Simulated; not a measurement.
# LiBC4N4, PBE: a self-consistent calculation at fixed positions

Program: an electronic-structure code (development build), plane waves with its own PAW datasets. The cell is strained, with displaced atoms. It was generated, and needn't be a real material.

## Input

Lengths are in Å, energies in eV and positions fractional. Keys for the starting density, mixing and convergence are left out.

```yaml
crystal:
  lattice:
    - [5.566284, 0.00796, -0.023488]
    - [0.00796, 5.485875, 0.0296]
    - [-0.023488, 0.0296, 5.521333]
  atoms:
    - { symbol: Li, position: [0.500169, 0.498067, 0.49949] }
    - { symbol: B, position: [0.999565, 0.002635, 0.00175] }
    - { symbol: C, position: [0.831675, 0.169521, 0.163824] }
    - { symbol: C, position: [0.165537, 0.169878, 0.837285] }
    - { symbol: C, position: [0.170153, 0.834739, 0.169308] }
    - { symbol: C, position: [0.832104, 0.834386, 0.830235] }
    - { symbol: "N", position: [0.714388, 0.290083, 0.287877] }
    - { symbol: "N", position: [0.289018, 0.28652, 0.709867] }
    - { symbol: "N", position: [0.286175, 0.713451, 0.284458] }
    - { symbol: "N", position: [0.714472, 0.715044, 0.714219] }
kpoints:
  mp_grid: { grid: [3, 4, 3], shift: [0.5, 0.0, 0.5] }
magnetization:
  spin_polarized: false
scf:
  occupations: { method: fermi_dirac }
  lower_state_search: "off"
hamiltonian:
  pseudopotentials: { kind: paw }
  xc: pbe
basis:
  ecutwfc: 420
```

## Result

- Free energy: -2900.3445 eV per cell, -290.0344 eV per atom (its zero depends on the PAW datasets)
- Energy extrapolated to zero smearing: -2900.3445 eV per cell
- Valence electrons: 42
- k-points at the start of the run: 19
- Spin: not polarised

Electrons near each atom are the smooth valence density's integral over a sphere (radii in Å: Li 1.40, B 1.15, C 1.06, N 1.02). The spheres may overlap, only waves up to 11 Å⁻¹ are summed, and the values aren't ionic charges.

| Atom | Electrons |
|---|---|
| Li 1 | 3.26 |
| B 2 | 3.86 |
| C 3 | 4.73 |
| C 4 | 4.68 |
| C 5 | 4.91 |
| C 6 | 4.84 |
| N 7 | 5.28 |
| N 8 | 5.24 |
| N 9 | 5.40 |
| N 10 | 5.36 |

Long-wave Fourier components of the smooth valence density, as its integral over the cell times exp(-iG·r), in electrons:

| h k l | d, Å | Re | Im |
|---|---|---|---|
| 1 0 0 | 5.566 | 2.24 | 0.04 |
| 0 0 1 | 5.521 | 2.29 | -0.07 |
| 0 1 0 | 5.486 | 2.20 | -0.10 |
| 1 0 -1 | 3.937 | 7.82 | 0.01 |
| 1 1 0 | 3.913 | 7.57 | -0.08 |
| 0 1 1 | 3.913 | 7.59 | 0.08 |
| 1 0 1 | 3.903 | 7.35 | -0.01 |
| 1 -1 0 | 3.901 | 7.50 | -0.01 |
| 0 1 -1 | 3.871 | 7.55 | -0.13 |
| 1 -1 -1 | 3.207 | 0.65 | -19.2 |
| 1 1 1 | 3.195 | 0.36 | -19.6 |
| 1 1 -1 | 3.190 | 0.98 | 19.2 |
| 1 -1 1 | 3.166 | 0.34 | 19.4 |
| 2 0 0 | 2.783 | -12.4 | 0.14 |

This state isn't known to be the ground state.
